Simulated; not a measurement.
# Ga2Ca2N2, PBE: a self-consistent calculation at fixed positions

Program: an electronic-structure code (development build), plane waves with its own PAW datasets. The cell matches entry 2106735 of the Crystallography Open Database, at 0.992 times its volume per atom.

## Input

Lengths are in Å, energies in eV and positions fractional. Keys for the starting density, mixing and convergence are left out.

```yaml
crystal:
  lattice:
    - [3.560157, 0.0, 0.0]
    - [0.0, 3.560157, 0.0]
    - [0.0, 0.0, 7.537161]
  atoms:
    - { symbol: Ga, position: [0.0, 0.5, 0.0839] }
    - { symbol: Ga, position: [0.5, 0.0, 0.9161] }
    - { symbol: Ca, position: [0.0, 0.5, 0.6503] }
    - { symbol: Ca, position: [0.5, 0.0, 0.3497] }
    - { symbol: "N", position: [0.0, 0.5, 0.33] }
    - { symbol: "N", position: [0.5, 0.0, 0.67] }
kpoints:
  mp_grid: { grid: [5, 5, 3], shift: [0.0, 0.0, 0.0] }
magnetization:
  spin_polarized: false
scf:
  occupations: { method: fermi_dirac }
  lower_state_search: "off"
hamiltonian:
  pseudopotentials: { kind: paw }
  xc: pbe
basis:
  ecutwfc: 420
```

## Result

- Free energy: -11971.9603 eV per cell, -1995.3267 eV per atom (its zero depends on the PAW datasets)
- Energy extrapolated to zero smearing: -11971.9343 eV per cell
- Valence electrons: 56
- k-points at the start of the run: 12
- Spin: not polarised

Electrons near each atom are the smooth valence density's integral over a sphere (radii in Å: Ga 1.40, Ca 1.40, N 1.02). The spheres may overlap, only waves up to 11 Å⁻¹ are summed, and the values aren't ionic charges.

| Atom | Electrons |
|---|---|
| Ga 1 | 12.27 |
| Ga 2 | 12.27 |
| Ca 3 | 8.68 |
| Ca 4 | 8.68 |
| N 5 | 4.84 |
| N 6 | 4.84 |

Long-wave Fourier components of the smooth valence density, as its integral over the cell times exp(-iG·r), in electrons:

| h k l | d, Å | Re | Im |
|---|---|---|---|
| 0 0 1 | 7.537 | 5.85 | 0.00 |
| 0 0 2 | 3.769 | 1.50 | 0.00 |
| 0 1 1 | 3.219 | 0.00 | 6.21 |
| 0 1 -1 | 3.219 | 0.00 | -6.21 |
| 1 0 1 | 3.219 | 0.00 | -6.21 |
| 1 0 -1 | 3.219 | 0.00 | 6.21 |
| 0 1 2 | 2.588 | 0.00 | 18.6 |
| 0 1 -2 | 2.588 | 0.00 | -18.6 |
| 1 0 2 | 2.588 | 0.00 | -18.6 |
| 1 0 -2 | 2.588 | 0.00 | 18.6 |
| 1 1 0 | 2.517 | -31.8 | 0.00 |
| 1 -1 0 | 2.517 | -31.8 | 0.00 |
| 0 0 3 | 2.512 | 15.2 | 0.00 |
| 1 1 1 | 2.388 | -5.70 | 0.00 |

This state isn't known to be the ground state.
